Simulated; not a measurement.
# KGaS2, a composed functional: a self-consistent calculation at fixed positions

Program: an electronic-structure code (development build), plane waves with its own PAW datasets. The cell is a known structure type with other elements put in, at an estimated volume. It was generated, and needn't be a real material.

## Input

Lengths are in Å, energies in eV and positions fractional. Keys for the starting density, mixing and convergence are left out.

```yaml
crystal:
  lattice:
    - [3.906785, 0.0, 0.0]
    - [-1.953392, 3.383375, 0.0]
    - [0.0, -2.25558, 7.169589]
  atoms:
    - { symbol: K, position: [0.0, 0.0, 0.0] }
    - { symbol: Ga, position: [0.5, 0.0, 0.5] }
    - { symbol: S, position: [0.23346, 0.46692, 0.70038] }
    - { symbol: S, position: [0.76654, 0.53308, 0.29962] }
kpoints:
  mp_grid: { grid: [5, 6, 3], shift: [0.0, 0.0, 0.5] }
magnetization:
  spin_polarized: false
scf:
  occupations: { method: fermi_dirac }
  lower_state_search: "off"
hamiltonian:
  pseudopotentials: { kind: paw }
  xc: { exchange: rpw86, correlation: lyp }
basis:
  ecutwfc: 420
```

## Result

- Free energy: -7208.7695 eV per cell, -1802.1924 eV per atom (its zero depends on the PAW datasets)
- Energy extrapolated to zero smearing: -7208.7691 eV per cell
- Valence electrons: 34
- k-points at the start of the run: 46
- Spin: not polarised

Electrons near each atom are the smooth valence density's integral over a sphere (radii in Å: K 1.40, Ga 1.40, S 1.32). The spheres may overlap, only waves up to 11 Å⁻¹ are summed, and the values aren't ionic charges.

| Atom | Electrons |
|---|---|
| K 1 | 7.89 |
| Ga 2 | 11.63 |
| S 3 | 5.26 |
| S 4 | 5.26 |

Long-wave Fourier components of the smooth valence density, as the integral over the cell of the density times exp(-iG·r), in electrons:

| h k l | d, Å | Re | Im |
|---|---|---|---|
| 0 0 1 | 7.170 | -7.31 | 0.00 |
| 0 0 2 | 3.585 | 9.95 | 0.00 |
| 1 0 0 | 3.342 | -3.32 | 0.00 |
| 1 -1 0 | 3.342 | -3.32 | 0.00 |
| 0 1 -1 | 3.342 | -3.32 | 0.00 |
| 1 0 -1 | 3.227 | 8.80 | 0.00 |
| 1 -1 1 | 3.227 | 8.80 | 0.00 |
| 0 1 0 | 3.227 | 8.80 | 0.00 |
| 1 0 1 | 2.864 | 18.2 | 0.00 |
| 1 -1 -1 | 2.864 | 18.2 | 0.00 |
| 0 1 -2 | 2.864 | 18.2 | 0.00 |
| 1 0 -2 | 2.659 | -1.87 | 0.00 |
| 1 -1 2 | 2.659 | -1.87 | 0.00 |
| 0 1 1 | 2.659 | -1.87 | 0.00 |

This state isn't known to be the ground state.
